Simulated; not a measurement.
# Cs4O3Au4, PBE: a self-consistent calculation at fixed positions

Program: an electronic-structure code (development build), plane waves with its own PAW datasets. The cell is a crystal's, with a point defect. It was generated, and needn't be a real material.

## Input

Lengths are in Å, energies in eV and positions fractional. Keys for the starting density, mixing and convergence are left out.

```yaml
crystal:
  lattice:
    - [0.014433, -0.04479, 6.206446]
    - [5.135222, -5.236375, 3.151983]
    - [5.022064, 5.13765, -3.128217]
  atoms:
    - { symbol: Cs, position: [0.738872, 0.186266, 0.186843] }
    - { symbol: Cs, position: [0.061799, 0.184728, 0.821207] }
    - { symbol: Cs, position: [0.751938, 0.807311, 0.816119] }
    - { symbol: Cs, position: [0.43215, 0.816872, 0.188851] }
    - { symbol: O, position: [0.246191, 0.191854, 0.193242] }
    - { symbol: O, position: [0.563758, 0.179624, 0.812606] }
    - { symbol: O, position: [0.259988, 0.812651, 0.806763] }
    - { symbol: Au, position: [0.38927, 0.210265, 0.492441] }
    - { symbol: Au, position: [0.405216, 0.48133, 0.801811] }
    - { symbol: Au, position: [0.106908, 0.794003, 0.500562] }
    - { symbol: Au, position: [0.100949, 0.500777, 0.204447] }
kpoints:
  mp_grid: { grid: [4, 3, 3], shift: [0.5, 0.5, 0.0] }
magnetization:
  spin_polarized: false
scf:
  occupations: { method: fermi_dirac }
  lower_state_search: "off"
hamiltonian:
  pseudopotentials: { kind: paw }
  xc: pbe
total_charge: -2
basis:
  ecutwfc: 420
```

## Result

- Free energy: -76963.9284 eV per cell, -6996.7208 eV per atom (its zero depends on the PAW datasets)
- Energy extrapolated to zero smearing: -76963.8287 eV per cell
- Valence electrons: 132
- k-points at the start of the run: 18
- Spin: not polarised

Electrons near each atom are the smooth valence density's integral over a sphere (radii in Å: Cs 1.40, O 0.95, Au 1.40). The spheres may overlap, only waves up to 11 Å⁻¹ are summed, and the values aren't ionic charges.

| Atom | Electrons |
|---|---|
| Cs 1 | 6.76 |
| Cs 2 | 6.78 |
| Cs 3 | 6.75 |
| Cs 4 | 6.77 |
| O 5 | 5.57 |
| O 6 | 5.54 |
| O 7 | 5.52 |
| Au 8 | 17.80 |
| Au 9 | 17.76 |
| Au 10 | 17.79 |
| Au 11 | 17.79 |

Long-wave Fourier components of the smooth valence density, as its integral over the cell times exp(-iG·r), in electrons:

| h k l | d, Å | Re | Im |
|---|---|---|---|
| 0 1 0 | 7.312 | -7.67 | -7.18 |
| 0 0 1 | 7.172 | -6.45 | 4.10 |
| 1 1 -1 | 5.353 | 4.55 | -39.3 |
| 1 1 0 | 5.306 | -1.15 | 33.0 |
| 1 0 0 | 5.286 | -5.50 | -40.8 |
| 1 0 -1 | 5.285 | 0.58 | 33.7 |
| 0 1 -1 | 5.163 | -8.09 | -4.91 |
| 0 1 1 | 5.078 | -16.0 | -0.49 |
| 1 2 -1 | 3.742 | 0.80 | -10.4 |
| 1 2 0 | 3.710 | 7.25 | 7.10 |
| 1 1 -2 | 3.697 | 5.82 | -6.66 |
| 1 -1 0 | 3.689 | -2.35 | -8.78 |
| 1 -1 -1 | 3.673 | -5.18 | 7.69 |
| 1 0 1 | 3.660 | -5.36 | -6.43 |

This state isn't known to be the ground state.
